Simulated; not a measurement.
# TmK3O8V2, a composed functional: a self-consistent calculation at fixed positions

Program: an electronic-structure code (development build), plane waves with its own PAW datasets. The cell is strained, with displaced atoms. It was generated, and needn't be a real material.

## Input

Lengths are in Å, energies in eV and positions fractional. Keys for the starting density, mixing and convergence are left out.

```yaml
crystal:
  lattice:
    - [5.96065185, -0.08849817, -0.12361269]
    - [-3.05696758, 5.27966644, 0.04349015]
    - [-0.15985504, -0.02735067, 7.75085045]
  atoms:
    - { symbol: Tm, position: [0.00571928, 0.99338176, 0.5039312] }
    - { symbol: K, position: [0.67074412, 0.34222063, 0.7094192] }
    - { symbol: K, position: [0.32682881, 0.66105371, 0.29578004] }
    - { symbol: O, position: [0.66861783, 0.33115475, 0.03118172] }
    - { symbol: O, position: [0.34024583, 0.67066278, 0.9641919] }
    - { symbol: O, position: [0.16730899, 0.8313582, 0.66474291] }
    - { symbol: O, position: [0.1744139, 0.34666764, 0.67146247] }
    - { symbol: O, position: [0.65468847, 0.8285132, 0.66434701] }
    - { symbol: O, position: [0.83280704, 0.17426405, 0.3300539] }
    - { symbol: O, position: [0.34451951, 0.17709834, 0.32816732] }
    - { symbol: O, position: [0.83228518, 0.64770536, 0.32932717] }
    - { symbol: V, position: [0.66656339, 0.33049273, 0.24973354] }
    - { symbol: V, position: [0.34798582, 0.67335106, 0.74542003] }
    - { symbol: K, position: [0.99617256, 0.00136029, 0.0043712] }
kpoints:
  mp_grid: { grid: [4, 4, 3], shift: [0.0, 0.5, 0.5] }
magnetization:
  spin_polarized: false
scf:
  occupations: { method: fermi_dirac, width: 0.0344 }
  lower_state_search: "off"
hamiltonian:
  pseudopotentials: { kind: paw }
  xc: { exchange: { rpw86: 0.49, pbe: 0.51 }, correlation: pbe }
basis:
  ecutwfc: 420
```

## Result

- Free energy: -28007.5047 eV per cell, -2000.5360 eV per atom (its zero depends on the PAW datasets)
- Energy extrapolated to zero smearing: -28007.4394 eV per cell
- Valence electrons: 124
- k-points at the start of the run: 24
- Spin: not polarised

Electrons near each atom are the smooth valence density's integral over a sphere (radii in Å: Tm 1.40, K 1.40, O 0.95, V 1.40). The spheres may overlap, only waves up to 11 Å⁻¹ are summed, and the values aren't ionic charges.

| Atom | Electrons |
|---|---|
| Tm 1 | 21.05 |
| K 2 | 7.87 |
| K 3 | 7.86 |
| O 4 | 5.65 |
| O 5 | 5.64 |
| O 6 | 5.69 |
| O 7 | 5.66 |
| O 8 | 5.73 |
| O 9 | 5.67 |
| O 10 | 5.68 |
| O 11 | 5.69 |
| V 12 | 14.27 |
| V 13 | 14.18 |
| K 14 | 7.79 |

Long-wave Fourier components of the smooth valence density, as its integral over the cell times exp(-iG·r), in electrons:

| h k l | d, Å | Re | Im |
|---|---|---|---|
| 0 0 1 | 7.746 | -23.5 | 0.29 |
| 1 -1 0 | 5.243 | 7.90 | -1.16 |
| 0 1 0 | 5.234 | 7.30 | 0.64 |
| 1 0 0 | 5.111 | 7.26 | -0.04 |
| 1 -1 -1 | 4.409 | -0.15 | 0.08 |
| 0 1 -1 | 4.353 | 0.83 | -2.10 |
| 1 0 -1 | 4.346 | -34.0 | 2.33 |
| 0 1 1 | 4.321 | -34.7 | -0.89 |
| 1 -1 1 | 4.278 | -34.3 | 2.64 |
| 1 0 1 | 4.191 | -1.37 | 0.57 |
| 0 0 2 | 3.873 | -12.4 | -1.55 |
| 1 -1 -2 | 3.165 | 28.1 | 0.45 |
| 1 0 -2 | 3.147 | 27.6 | 0.30 |
| 0 1 -2 | 3.125 | 28.0 | 2.89 |

This state isn't known to be the ground state.
